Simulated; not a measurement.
# NaISe3, BLYP: a self-consistent calculation at fixed positions

Program: an electronic-structure code (development build), plane waves with its own PAW datasets. The cell is disordered. It was generated, and needn't be a real material.

## Input

Lengths are in Å, energies in eV and positions fractional. Keys for the starting density, mixing and convergence are left out.

```yaml
crystal:
  lattice:
    - [4.648802, -1.109014, 0.895836]
    - [-0.872297, 5.005291, 0.286471]
    - [-0.024331, 1.34945, 5.68597]
  atoms:
    - { symbol: Na, position: [0.364374, 0.934462, 0.726414] }
    - { symbol: I, position: [0.773473, 0.633658, 0.562855] }
    - { symbol: Se, position: [0.323946, 0.098741, 0.189328] }
    - { symbol: Se, position: [0.773447, 0.834539, 0.057689] }
    - { symbol: Se, position: [0.917937, 0.350461, 0.232276] }
kpoints:
  mp_grid: { grid: [4, 4, 4], shift: [0.0, 0.5, 0.0] }
magnetization:
  spin_polarized: false
scf:
  occupations: { method: cold, width: 0.0804 }
  lower_state_search: "off"
hamiltonian:
  pseudopotentials: { kind: paw }
  xc: blyp
basis:
  ecutwfc: 420
```

## Result

- Free energy: -25459.2670 eV per cell, -5091.8534 eV per atom (its zero depends on the PAW datasets)
- Energy extrapolated to zero smearing: -25459.2672 eV per cell
- Valence electrons: 74
- k-points at the start of the run: 32
- Spin: not polarised

Electrons near each atom are the smooth valence density's integral over a sphere (radii in Å: Na 1.40, I 1.40, Se 1.40). The spheres may overlap, only waves up to 11 Å⁻¹ are summed, and the values aren't ionic charges.

| Atom | Electrons |
|---|---|
| Na 1 | 8.28 |
| I 2 | 15.11 |
| Se 3 | 14.85 |
| Se 4 | 14.86 |
| Se 5 | 14.85 |

Long-wave Fourier components of the smooth valence density, as its integral over the cell times exp(-iG·r), in electrons:

| h k l | d, Å | Re | Im |
|---|---|---|---|
| 0 0 1 | 5.415 | 5.61 | -18.5 |
| 0 1 0 | 4.399 | 7.78 | 5.78 |
| 1 0 0 | 4.349 | 4.34 | 14.8 |
| 0 1 1 | 4.237 | -3.95 | -3.77 |
| 1 -1 0 | 4.109 | 3.50 | -15.4 |
| 1 0 1 | 3.921 | 0.74 | -12.5 |
| 1 -1 -1 | 3.425 | 2.09 | 7.05 |
| 1 -1 1 | 3.139 | 5.76 | 9.58 |
| 1 0 -1 | 3.030 | -1.06 | 7.55 |
| 0 1 -1 | 2.938 | 29.3 | -1.52 |
| 0 1 2 | 2.796 | -0.49 | 16.6 |
| 1 1 1 | 2.753 | -7.85 | 16.3 |
| 0 0 2 | 2.708 | -9.03 | -24.3 |
| 1 0 2 | 2.623 | 7.18 | 20.1 |

This state isn't known to be the ground state.
